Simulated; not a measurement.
# Th4Ag2, a composed functional: a self-consistent calculation at fixed positions

Program: an electronic-structure code (development build), plane waves with its own PAW datasets. The cell is disordered. It was generated, and needn't be a real material.

## Input

Lengths are in Å, energies in eV and positions fractional. Keys for the starting density, mixing and convergence are left out.

```yaml
crystal:
  lattice:
    - [5.362373, -0.87684, -0.8423]
    - [0.204647, 5.939812, 1.063598]
    - [-0.054484, -0.786987, 5.52263]
  atoms:
    - { symbol: Th, position: [0.207867, 0.720262, 0.816611] }
    - { symbol: Th, position: [0.653378, 0.101136, 0.653452] }
    - { symbol: Th, position: [0.989061, 0.918878, 0.270774] }
    - { symbol: Th, position: [0.169082, 0.431701, 0.324973] }
    - { symbol: Ag, position: [0.683887, 0.587159, 0.536421] }
    - { symbol: Ag, position: [0.682121, 0.53337, 0.005856] }
kpoints:
  mp_grid: { grid: [4, 3, 3], shift: [0.0, 0.0, 0.0] }
magnetization:
  spin_polarized: false
scf:
  occupations: { method: fermi_dirac, width: 0.0133 }
  lower_state_search: "off"
hamiltonian:
  pseudopotentials: { kind: paw }
  xc:
    exchange: { pbe: { weight: 1.0, kappa: 0.468, mu: 0.1885 } }
    correlation: pbesol
basis:
  ecutwfc: 420
```

## Result

- Free energy: -67818.7934 eV per cell, -11303.1322 eV per atom (its zero depends on the PAW datasets)
- Energy extrapolated to zero smearing: -67818.7913 eV per cell
- Valence electrons: 86
- k-points at the start of the run: 19
- Spin: not polarised

Electrons near each atom are the smooth valence density's integral over a sphere (radii in Å: Th 1.40, Ag 1.40). The spheres may overlap, only waves up to 11 Å⁻¹ are summed, and the values aren't ionic charges.

| Atom | Electrons |
|---|---|
| Th 1 | 8.69 |
| Th 2 | 8.52 |
| Th 3 | 8.76 |
| Th 4 | 8.71 |
| Ag 5 | 18.35 |
| Ag 6 | 18.21 |

Long-wave Fourier components of the smooth valence density, as the integral over the cell of the density times exp(-iG·r), in electrons:

| h k l | d, Å | Re | Im |
|---|---|---|---|
| 0 1 0 | 5.968 | -26.0 | 16.5 |
| 0 0 1 | 5.524 | -5.84 | 1.83 |
| 1 0 0 | 5.386 | -3.79 | 22.4 |
| 1 -1 0 | 4.328 | 14.4 | -15.9 |
| 1 0 -1 | 4.146 | 5.91 | 8.99 |
| 0 1 1 | 4.084 | -7.24 | 1.15 |
| 0 1 -1 | 4.025 | -0.20 | 0.46 |
| 1 1 0 | 3.734 | 6.56 | -14.2 |
| 1 -1 -1 | 3.623 | -5.48 | 4.00 |
| 1 0 1 | 3.620 | -5.06 | -12.0 |
| 1 -1 1 | 3.226 | -0.03 | -14.6 |
| 1 1 -1 | 3.222 | 5.16 | -5.87 |
| 0 2 0 | 2.984 | 19.0 | -15.3 |
| 1 1 1 | 2.979 | 8.31 | -0.63 |

This state isn't known to be the ground state.
